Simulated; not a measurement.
# Bi2YIO4, a composed functional: a self-consistent calculation at fixed positions

Program: an electronic-structure code (development build), plane waves with its own PAW datasets. The cell matches entry 1526549 of the Crystallography Open Database, at 1.007 times its volume per atom.

## Input

Lengths are in Å, energies in eV and positions fractional. Keys for the starting density, mixing and convergence are left out.

```yaml
crystal:
  lattice:
    - [3.90683127, 0.0, 0.0]
    - [0.0, 3.90683127, 0.0]
    - [0.0, 0.0, 9.57437779]
  atoms:
    - { symbol: Bi, position: [0.5, 0.5, 0.7414] }
    - { symbol: Bi, position: [0.5, 0.5, 0.2586] }
    - { symbol: "Y", position: [0.0, 0.0, 0.0] }
    - { symbol: I, position: [0.0, 0.0, 0.5] }
    - { symbol: O, position: [0.5, 0.0, 0.858] }
    - { symbol: O, position: [0.0, 0.5, 0.858] }
    - { symbol: O, position: [0.5, 0.0, 0.142] }
    - { symbol: O, position: [0.0, 0.5, 0.142] }
kpoints:
  mp_grid: { grid: [5, 5, 2], shift: [0.5, 0.5, 0.5] }
magnetization:
  spin_polarized: false
scf:
  occupations: { method: fermi_dirac }
  lower_state_search: "off"
hamiltonian:
  pseudopotentials: { kind: paw }
  xc: { exchange: rpw86, correlation: pbe }
basis:
  ecutwfc: 420
```

## Result

- Free energy: -38715.1532 eV per cell, -4839.3941 eV per atom (its zero depends on the PAW datasets)
- Energy extrapolated to zero smearing: -38715.1532 eV per cell
- Valence electrons: 82
- k-points at the start of the run: 6
- Spin: not polarised

Electrons near each atom are the smooth valence density's integral over a sphere (radii in Å: Bi 1.40, Y 1.40, I 1.40, O 0.95). The spheres may overlap, only waves up to 11 Å⁻¹ are summed, and the values aren't ionic charges.

| Atom | Electrons |
|---|---|
| Bi 1 | 12.71 |
| Bi 2 | 12.71 |
| Y 3 | 8.91 |
| I 4 | 15.13 |
| O 5 | 5.71 |
| O 6 | 5.71 |
| O 7 | 5.71 |
| O 8 | 5.71 |

Long-wave Fourier components of the smooth valence density, as the integral over the cell of the density times exp(-iG·r), in electrons:

| h k l | d, Å | Re | Im |
|---|---|---|---|
| 0 0 1 | 9.574 | 7.20 | 0.00 |
| 0 0 2 | 4.787 | -5.35 | 0.00 |
| 0 1 0 | 3.907 | -0.52 | 0.00 |
| 1 0 0 | 3.907 | -0.52 | 0.00 |
| 0 1 1 | 3.617 | -4.21 | 0.00 |
| 0 1 -1 | 3.617 | -4.21 | 0.00 |
| 1 0 1 | 3.617 | -4.21 | 0.00 |
| 1 0 -1 | 3.617 | -4.21 | 0.00 |
| 0 0 3 | 3.192 | -19.1 | 0.00 |
| 0 1 2 | 3.027 | 31.3 | 0.00 |
| 0 1 -2 | 3.027 | 31.3 | 0.00 |
| 1 0 2 | 3.027 | 31.3 | 0.00 |
| 1 0 -2 | 3.027 | 31.3 | 0.00 |
| 1 1 0 | 2.763 | 11.2 | 0.00 |

This state isn't known to be the ground state.
